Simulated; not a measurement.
# Bi4Pr2Au2, PBE: a self-consistent calculation at fixed positions

Program: an electronic-structure code (development build), plane waves with its own PAW datasets. The cell is strained, with displaced atoms. It was generated, and needn't be a real material.

## Input

Lengths are in Å, energies in eV and positions fractional. Keys for the starting density, mixing and convergence are left out.

```yaml
crystal:
  lattice:
    - [4.724613, 0.009083, -0.013591]
    - [0.009083, 4.635417, 0.016738]
    - [-0.029009, 0.035725, 9.868662]
  atoms:
    - { symbol: Bi, position: [0.219875, 0.280277, 0.805831] }
    - { symbol: Bi, position: [0.768041, 0.72687, 0.178982] }
    - { symbol: Pr, position: [0.783015, 0.829434, 0.77322] }
    - { symbol: Pr, position: [0.290106, 0.194874, 0.206479] }
    - { symbol: Bi, position: [0.749842, 0.267746, 0.51571] }
    - { symbol: Bi, position: [0.266966, 0.761312, 0.463115] }
    - { symbol: Au, position: [0.753949, 0.225253, 0.988249] }
    - { symbol: Au, position: [0.265354, 0.690049, 0.040226] }
kpoints:
  mp_grid: { grid: [4, 4, 2], shift: [0.0, 0.0, 0.0] }
magnetization:
  spin_polarized: false
scf:
  occupations: { method: fermi_dirac }
  lower_state_search: "off"
hamiltonian:
  pseudopotentials: { kind: paw }
  xc: pbe
basis:
  ecutwfc: 420
```

## Result

- Free energy: -89756.1432 eV per cell, -11219.5179 eV per atom (its zero depends on the PAW datasets)
- Energy extrapolated to zero smearing: -89755.7023 eV per cell
- Valence electrons: 124
- k-points at the start of the run: 20
- Spin: not polarised

Electrons near each atom are the smooth valence density's integral over a sphere (radii in Å: Bi 1.40, Pr 1.40, Au 1.40). The spheres may overlap, only waves up to 11 Å⁻¹ are summed, and the values aren't ionic charges.

| Atom | Electrons |
|---|---|
| Bi 1 | 12.95 |
| Bi 2 | 12.99 |
| Pr 3 | 10.47 |
| Pr 4 | 10.52 |
| Bi 5 | 12.82 |
| Bi 6 | 12.83 |
| Au 7 | 17.94 |
| Au 8 | 18.01 |

Long-wave Fourier components of the smooth valence density, as its integral over the cell times exp(-iG·r), in electrons:

| h k l | d, Å | Re | Im |
|---|---|---|---|
| 0 0 1 | 9.868 | 23.8 | -4.18 |
| 0 0 2 | 4.934 | 18.3 | -6.06 |
| 1 0 0 | 4.724 | 0.69 | 0.31 |
| 0 1 0 | 4.635 | -0.17 | -1.38 |
| 1 0 -1 | 4.271 | 5.53 | -4.96 |
| 1 0 1 | 4.252 | -3.52 | 5.31 |
| 0 1 1 | 4.207 | 10.2 | 0.74 |
| 0 1 -1 | 4.184 | -15.2 | -3.10 |
| 1 0 -2 | 3.422 | -8.43 | 0.98 |
| 1 0 2 | 3.402 | 1.46 | 4.59 |
| 0 1 2 | 3.391 | 4.27 | 0.83 |
| 0 1 -2 | 3.366 | -15.0 | -4.71 |
| 1 1 0 | 3.315 | 13.6 | 5.97 |
| 1 -1 0 | 3.302 | -13.4 | 6.64 |

This state isn't known to be the ground state.
